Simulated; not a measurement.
# Rb4Br4, r2SCAN with spin-orbit coupling: a self-consistent calculation at fixed positions

Program: an electronic-structure code (development build), plane waves with its own PAW datasets. The cell is strained, with displaced atoms. It was generated, and needn't be a real material.

## Input

Lengths are in Å, energies in eV and positions fractional. Keys for the starting density, mixing and convergence are left out.

```yaml
crystal:
  lattice:
    - [-3.339862, 0.068529, 3.468728]
    - [3.344314, -6.574631, 3.336123]
    - [3.291935, 6.65931, 3.557859]
  atoms:
    - { symbol: Rb, position: [0.015628, 0.017141, 0.996517] }
    - { symbol: Rb, position: [0.925174, 0.504027, 0.541014] }
    - { symbol: Rb, position: [0.47813, 0.945808, 0.499933] }
    - { symbol: Rb, position: [0.488374, 0.463578, 0.991395] }
    - { symbol: Br, position: [0.052407, 0.237693, 0.741456] }
    - { symbol: Br, position: [0.044656, 0.744264, 0.209383] }
    - { symbol: Br, position: [0.483145, 0.227022, 0.30353] }
    - { symbol: Br, position: [0.441341, 0.772002, 0.764534] }
kpoints:
  mp_grid: { grid: [4, 3, 3], shift: [0.5, 0.5, 0.0] }
magnetization:
  noncollinear: true
  spin_orbit: true
scf:
  occupations: { method: gaussian, width: 0.0534 }
hamiltonian:
  pseudopotentials: { kind: paw_fr }
  xc: r2scan
basis:
  ecutwfc: 500
```

## Result

- Free energy: -24268.4859 eV per cell, -3033.5607 eV per atom (its zero depends on the PAW datasets)
- Energy extrapolated to zero smearing: -24268.4859 eV per cell
- Valence electrons: 64
- k-points at the start of the run: 18
- Spin: spinor wavefunctions, with every site's spin moment under 0.01 μB

Electrons near each atom are the smooth valence density's integral over a sphere (radii in Å: Rb 1.40, Br 1.40). The spheres may overlap, only waves up to 11 Å⁻¹ are summed, and the values aren't ionic charges.

| Atom | Electrons |
|---|---|
| Rb 1 | 7.50 |
| Rb 2 | 7.47 |
| Rb 3 | 7.51 |
| Rb 4 | 7.47 |
| Br 5 | 6.16 |
| Br 6 | 6.13 |
| Br 7 | 6.12 |
| Br 8 | 6.18 |

Long-wave Fourier components of the smooth valence density, as its integral over the cell times exp(-iG·r), in electrons:

| h k l | d, Å | Re | Im |
|---|---|---|---|
| 0 0 1 | 7.813 | -0.02 | 3.01 |
| 0 1 0 | 7.687 | 1.80 | 0.20 |
| 0 1 -1 | 6.614 | -0.28 | 0.76 |
| 1 0 0 | 4.810 | -0.75 | -4.61 |
| 0 1 1 | 4.780 | 0.30 | -1.86 |
| 1 0 1 | 4.186 | 3.62 | -1.71 |
| 1 1 0 | 4.103 | 0.70 | -4.57 |
| 1 -1 0 | 4.053 | -1.26 | -3.03 |
| 0 1 -2 | 4.030 | -4.67 | -3.21 |
| 1 0 -1 | 4.012 | 1.89 | -4.07 |
| 0 2 -1 | 3.978 | 2.90 | -2.97 |
| 1 -1 1 | 3.944 | 5.38 | 1.41 |
| 0 0 2 | 3.906 | 5.55 | -0.96 |
| 0 2 0 | 3.843 | 3.27 | 3.37 |

This state isn't known to be the ground state.
